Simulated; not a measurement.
# Al16N15, r2SCAN: a self-consistent calculation at fixed positions

Program: an electronic-structure code (development build), plane waves with its own PAW datasets. The cell is a crystal's, with a point defect. It was generated, and needn't be a real material.

## Input

Lengths are in Å, energies in eV and positions fractional. Keys for the starting density, mixing and convergence are left out.

```yaml
crystal:
  lattice:
    - [6.23552665, 0.0, 0.0]
    - [-3.11776332, 5.40012448, 0.0]
    - [0.0, 0.0, 10.07037554]
  atoms:
    - { symbol: Al, position: [0.166666667, 0.833333333, 0.0] }
    - { symbol: Al, position: [0.166666667, 0.833333333, 0.5] }
    - { symbol: Al, position: [0.166666667, 0.333333333, 0.0], spin: 0.25 }
    - { symbol: Al, position: [0.166666667, 0.333333333, 0.5] }
    - { symbol: Al, position: [0.666666667, 0.833333333, 0.0], spin: 0.25 }
    - { symbol: Al, position: [0.666666667, 0.833333333, 0.5] }
    - { symbol: Al, position: [0.666666667, 0.333333333, 0.0], spin: 0.25 }
    - { symbol: Al, position: [0.666666667, 0.333333333, 0.5] }
    - { symbol: Al, position: [0.333333333, 0.666666667, 0.25] }
    - { symbol: Al, position: [0.333333333, 0.666666667, 0.75] }
    - { symbol: Al, position: [0.333333333, 0.166666667, 0.25] }
    - { symbol: Al, position: [0.333333333, 0.166666667, 0.75] }
    - { symbol: Al, position: [0.833333333, 0.666666667, 0.25] }
    - { symbol: Al, position: [0.833333333, 0.666666667, 0.75] }
    - { symbol: Al, position: [0.833333333, 0.166666667, 0.25] }
    - { symbol: Al, position: [0.833333333, 0.166666667, 0.75], spin: 0.25 }
    - { symbol: "N", position: [0.166666667, 0.833333333, 0.1895] }
    - { symbol: "N", position: [0.166666667, 0.833333333, 0.6895] }
    - { symbol: "N", position: [0.166666667, 0.333333333, 0.1895] }
    - { symbol: "N", position: [0.166666667, 0.333333333, 0.6895] }
    - { symbol: "N", position: [0.666666667, 0.833333333, 0.1895] }
    - { symbol: "N", position: [0.666666667, 0.833333333, 0.6895] }
    - { symbol: "N", position: [0.666666667, 0.333333333, 0.1895] }
    - { symbol: "N", position: [0.666666667, 0.333333333, 0.6895] }
    - { symbol: "N", position: [0.333333333, 0.666666667, 0.4395] }
    - { symbol: "N", position: [0.333333333, 0.666666667, 0.9395] }
    - { symbol: "N", position: [0.333333333, 0.166666667, 0.4395] }
    - { symbol: "N", position: [0.333333333, 0.166666667, 0.9395] }
    - { symbol: "N", position: [0.833333333, 0.666666667, 0.4395] }
    - { symbol: "N", position: [0.833333333, 0.666666667, 0.9395] }
    - { symbol: "N", position: [0.833333333, 0.166666667, 0.4395] }
kpoints:
  mp_grid: { grid: [4, 4, 2], shift: [0.0, 0.0, 0.5] }
magnetization:
  spin_polarized: true
scf:
  occupations: { method: fermi_dirac, width: 0.0342 }
hamiltonian:
  pseudopotentials: { kind: paw }
  xc: r2scan
basis:
  ecutwfc: 500
total_charge: 2
```

## Result

- Free energy: -14480.9506 eV per cell, -467.1274 eV per atom (its zero depends on the PAW datasets)
- Energy extrapolated to zero smearing: -14480.9378 eV per cell
- Valence electrons: 121
- k-points at the start of the run: 5
- Spin: collinear
- Total spin moment of the cell: about 0.8 μB

Electrons near each atom are the smooth valence density's integral over a sphere (radii in Å: Al 1.40, N 1.02). The spheres may overlap, only waves up to 11 Å⁻¹ are summed, and the values aren't ionic charges. The spin moments are the program's own, from other spheres that don't overlap.

| Atom | Electrons | Spin moment, μB |
|---|---|---|
| Al 1 | 3.31 | 0.00 |
| Al 2 | 3.29 | 0.00 |
| Al 3 | 2.86 | 0.01 |
| Al 4 | 3.29 | 0.00 |
| Al 5 | 2.86 | 0.01 |
| Al 6 | 3.29 | 0.00 |
| Al 7 | 2.86 | 0.01 |
| Al 8 | 3.29 | 0.00 |
| Al 9 | 3.29 | 0.00 |
| Al 10 | 3.31 | 0.00 |
| Al 11 | 3.29 | 0.00 |
| Al 12 | 3.31 | 0.00 |
| Al 13 | 3.29 | 0.00 |
| Al 14 | 3.31 | 0.00 |
| Al 15 | 3.31 | 0.00 |
| Al 16 | 2.89 | 0.00 |
| N 17 | 5.16 | 0.02 |
| N 18 | 5.16 | 0.02 |
| N 19 | 5.15 | 0.03 |
| N 20 | 5.15 | 0.03 |
| N 21 | 5.15 | 0.03 |
| N 22 | 5.15 | 0.03 |
| N 23 | 5.15 | 0.03 |
| N 24 | 5.15 | 0.03 |
| N 25 | 5.15 | 0.05 |
| N 26 | 5.15 | 0.02 |
| N 27 | 5.15 | 0.05 |
| N 28 | 5.15 | 0.02 |
| N 29 | 5.15 | 0.05 |
| N 30 | 5.15 | 0.02 |
| N 31 | 5.16 | 0.03 |

Long-wave Fourier components of the smooth valence density, as its integral over the cell times exp(-iG·r), in electrons:

| h k l | d, Å | Re | Im |
|---|---|---|---|
| 0 0 1 | 10.070 | -4.67 | -1.87 |
| 0 1 0 | 5.400 | -2.30 | 4.12 |
| 1 0 0 | 5.400 | -2.30 | -4.12 |
| 1 -1 0 | 5.400 | 2.30 | -4.12 |
| 0 0 2 | 5.035 | -3.44 | -3.25 |
| 0 1 1 | 4.759 | -3.61 | 2.82 |
| 0 1 -1 | 4.759 | -0.65 | 4.54 |
| 1 0 1 | 4.759 | -0.65 | -4.54 |
| 1 0 -1 | 4.759 | -3.61 | -2.82 |
| 1 -1 1 | 4.759 | 3.61 | -2.82 |
| 1 -1 -1 | 4.759 | 0.65 | -4.54 |
| 0 1 2 | 3.683 | -3.96 | 1.10 |
| 0 1 -2 | 3.683 | 0.92 | 4.01 |
| 1 0 2 | 3.683 | 0.92 | -4.01 |

This state isn't known to be the ground state.
